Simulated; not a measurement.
# Ge2Gd2Ru2, PBE: a self-consistent calculation at fixed positions

Program: an electronic-structure code (development build), plane waves with its own PAW datasets. The cell is a slab in vacuum. It was generated, and needn't be a real material.

## Input

Lengths are in Å, energies in eV and positions fractional. Keys for the starting density, mixing and convergence are left out.

```yaml
crystal:
  lattice:
    - [8.228034, 0.0, 0.0]
    - [-0.099941, -4.165913, 0.0]
    - [0.0, 0.0, 16.020913]
  atoms:
    - { symbol: Ge, position: [0.038361, 0.23343, 0.138465] }
    - { symbol: Ge, position: [0.649424, 0.734905, 0.17079] }
    - { symbol: Gd, position: [0.656958, 0.248747, 0.020518] }
    - { symbol: Gd, position: [0.265355, 0.743311, 0.057126] }
    - { symbol: Ru, position: [0.900525, 0.744645, 0.096853] }
    - { symbol: Ru, position: [0.789325, 0.225036, 0.213926] }
kpoints:
  mp_grid: { grid: [3, 4, 1], shift: [0.0, 0.5, 0.0] }
magnetization:
  spin_polarized: false
scf:
  occupations: { method: fermi_dirac }
  lower_state_search: "off"
hamiltonian:
  pseudopotentials: { kind: paw }
  xc: pbe
basis:
  ecutwfc: 420
```

## Result

- Free energy: -38994.8617 eV per cell, -6499.1436 eV per atom (its zero depends on the PAW datasets)
- Energy extrapolated to zero smearing: -38993.9027 eV per cell
- Valence electrons: 96
- k-points at the start of the run: 6
- Spin: not polarised

Electrons near each atom are the smooth valence density's integral over a sphere (radii in Å: Ge 1.40, Gd 1.40, Ru 1.40). The spheres may overlap, only waves up to 11 Å⁻¹ are summed, and the values aren't ionic charges.

| Atom | Electrons |
|---|---|
| Ge 1 | 13.19 |
| Ge 2 | 13.13 |
| Gd 3 | 15.80 |
| Gd 4 | 15.79 |
| Ru 5 | 15.19 |
| Ru 6 | 15.06 |

Long-wave Fourier components of the smooth valence density, as its integral over the cell times exp(-iG·r), in electrons:

| h k l | d, Å | Re | Im |
|---|---|---|---|
| 0 0 1 | 16.021 | 65.6 | -55.4 |
| 1 0 0 | 8.226 | 10.2 | 28.0 |
| 0 0 2 | 8.011 | 10.5 | -59.5 |
| 1 0 1 | 7.317 | 26.5 | 0.15 |
| 1 0 -1 | 7.317 | -16.8 | 23.1 |
| 1 0 2 | 5.739 | 6.23 | -27.8 |
| 1 0 -2 | 5.739 | -18.7 | 1.43 |
| 0 0 3 | 5.340 | -14.1 | -26.6 |
| 1 0 3 | 4.479 | -27.0 | -22.2 |
| 1 0 -3 | 4.479 | -3.04 | -2.73 |
| 0 1 0 | 4.166 | 1.16 | 0.22 |
| 2 0 0 | 4.113 | -17.9 | -8.22 |
| 0 1 1 | 4.032 | -0.59 | 3.18 |
| 0 1 -1 | 4.032 | 0.47 | 5.92 |

This state isn't known to be the ground state.
